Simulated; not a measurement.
# Se4Bi4Cl4, r2SCAN: a self-consistent calculation at fixed positions

Program: an electronic-structure code (development build), plane waves with its own PAW datasets. The cell is a known structure type with other elements put in, at an estimated volume. It was generated, and needn't be a real material.

## Input

Lengths are in Å, energies in eV and positions fractional. Keys for the starting density, mixing and convergence are left out.

```yaml
crystal:
  lattice:
    - [7.873685, 0.0, 0.0]
    - [0.0, 4.058847, 0.0]
    - [0.0, 0.0, 10.150418]
  atoms:
    - { symbol: Se, position: [0.8214, 0.25, 0.9514] }
    - { symbol: Se, position: [0.6786, 0.75, 0.4514] }
    - { symbol: Se, position: [0.3214, 0.25, 0.5486] }
    - { symbol: Se, position: [0.1786, 0.75, 0.0486] }
    - { symbol: Bi, position: [0.13966, 0.25, 0.8677] }
    - { symbol: Bi, position: [0.36034, 0.75, 0.3677] }
    - { symbol: Bi, position: [0.63966, 0.25, 0.6323] }
    - { symbol: Bi, position: [0.86034, 0.75, 0.1323] }
    - { symbol: Cl, position: [0.5194, 0.25, 0.1927] }
    - { symbol: Cl, position: [0.9806, 0.75, 0.6927] }
    - { symbol: Cl, position: [0.0194, 0.25, 0.3073] }
    - { symbol: Cl, position: [0.4806, 0.75, 0.8073] }
kpoints:
  mp_grid: { grid: [3, 5, 2], shift: [0.5, 0.5, 0.0] }
magnetization:
  spin_polarized: false
scf:
  occupations: { method: cold, width: 0.1233 }
  lower_state_search: "off"
hamiltonian:
  pseudopotentials: { kind: paw }
  xc: r2scan
basis:
  ecutwfc: 500
```

## Result

- Free energy: -75899.5708 eV per cell, -6324.9642 eV per atom (its zero depends on the PAW datasets)
- Energy extrapolated to zero smearing: -75899.5708 eV per cell
- Valence electrons: 152
- k-points at the start of the run: 12
- Spin: not polarised

Electrons near each atom are the smooth valence density's integral over a sphere (radii in Å: Se 1.40, Bi 1.40, Cl 1.28). The spheres may overlap, only waves up to 11 Å⁻¹ are summed, and the values aren't ionic charges.

| Atom | Electrons |
|---|---|
| Se 1 | 15.09 |
| Se 2 | 15.09 |
| Se 3 | 15.09 |
| Se 4 | 15.09 |
| Bi 5 | 12.67 |
| Bi 6 | 12.67 |
| Bi 7 | 12.67 |
| Bi 8 | 12.67 |
| Cl 9 | 6.19 |
| Cl 10 | 6.19 |
| Cl 11 | 6.19 |
| Cl 12 | 6.19 |

Long-wave Fourier components of the smooth valence density, as its integral over the cell times exp(-iG·r), in electrons:

| h k l | d, Å | Re | Im |
|---|---|---|---|
| 1 0 1 | 6.221 | 36.9 | 0.00 |
| 1 0 -1 | 6.221 | 36.9 | 0.00 |
| 0 0 2 | 5.075 | 24.2 | 0.00 |
| 1 0 2 | 4.266 | 6.49 | 0.00 |
| 1 0 -2 | 4.266 | -6.49 | 0.00 |
| 2 0 0 | 3.937 | -20.1 | 0.00 |
| 0 1 1 | 3.769 | 26.0 | 0.00 |
| 0 1 -1 | 3.769 | -26.0 | 0.00 |
| 2 0 1 | 3.670 | 11.8 | 0.00 |
| 2 0 -1 | 3.670 | -11.8 | 0.00 |
| 1 1 1 | 3.399 | 22.8 | 0.00 |
| 1 1 -1 | 3.399 | 22.8 | 0.00 |
| 1 -1 1 | 3.399 | -22.8 | 0.00 |
| 1 -1 -1 | 3.399 | -22.8 | 0.00 |

This state isn't known to be the ground state.
